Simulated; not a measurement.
# PbTiO3, PBE0: a self-consistent calculation at fixed positions

Program: an electronic-structure code (development build), plane waves with its own PAW datasets. The cell is strained, with displaced atoms. It was generated, and needn't be a real material.

## Input

Lengths are in Å, energies in eV and positions fractional. Keys for the starting density, mixing and convergence are left out.

```yaml
crystal:
  lattice:
    - [3.89345, 0.008643, -0.042575]
    - [0.008643, 4.115429, 0.017441]
    - [-0.042575, 0.017441, 3.891415]
  atoms:
    - { symbol: Pb, position: [0.020053, 0.994274, 0.954232] }
    - { symbol: Ti, position: [0.488883, 0.491335, 0.476959], spin: 1.0 }
    - { symbol: O, position: [0.030642, 0.536061, 0.50283] }
    - { symbol: O, position: [0.47092, 0.014927, 0.479] }
    - { symbol: O, position: [0.519557, 0.46155, 0.973235] }
kpoints:
  mp_grid: { grid: [3, 3, 3], shift: [0, 0, 0] }
magnetization:
  spin_polarized: true
scf:
  occupations: { method: gaussian, width: 0.0217 }
hamiltonian:
  pseudopotentials: { kind: paw }
  xc: pbe0
basis:
  ecutwfc: 420
```

## Result

The hybrid ran on the mesh above. Its free energy and density were then corrected to a 5×5×5 mesh, by adding the change that a PBE run showed between the two meshes.

- Free energy: -16111.9561 eV per cell, -3222.3912 eV per atom (its zero depends on the PAW datasets)
- Valence electrons: 44
- k-points at the start of the run: 14
- Spin: collinear, with every site's spin moment under 0.01 μB

Electrons near each atom are the smooth valence density's integral over a sphere (radii in Å: Pb 1.40, Ti 1.40, O 0.95). The spheres may overlap, only waves up to 11 Å⁻¹ are summed, and the values aren't ionic charges.

| Atom | Electrons |
|---|---|
| Pb 1 | 11.76 |
| Ti 2 | 11.89 |
| O 3 | 5.77 |
| O 4 | 5.70 |
| O 5 | 5.75 |

Long-wave Fourier components of the smooth valence density, as the integral over the cell of the density times exp(-iG·r), in electrons:

| h k l | d, Å | Re | Im |
|---|---|---|---|
| 0 1 0 | 4.115 | -4.05 | -0.72 |
| 1 0 0 | 3.893 | -4.36 | -3.06 |
| 0 0 1 | 3.891 | -4.62 | 1.67 |
| 0 1 1 | 2.840 | 9.16 | 0.60 |
| 1 1 0 | 2.834 | 9.71 | 2.18 |
| 1 -1 0 | 2.822 | 9.16 | -3.89 |
| 0 1 -1 | 2.815 | 9.13 | -2.56 |
| 1 0 -1 | 2.783 | 8.88 | -0.98 |
| 1 0 1 | 2.722 | 8.67 | 4.51 |
| 1 -1 -1 | 2.308 | 9.75 | -2.78 |
| 1 1 -1 | 2.302 | 10.1 | -3.67 |
| 1 1 1 | 2.280 | 10.1 | -0.18 |
| 1 -1 1 | 2.261 | 10.2 | 0.56 |
| 0 2 0 | 2.058 | 18.2 | 0.34 |

This state isn't known to be the ground state. A hybrid can settle in a wrong state on a partly filled d or f shell, so these values are doubtful.
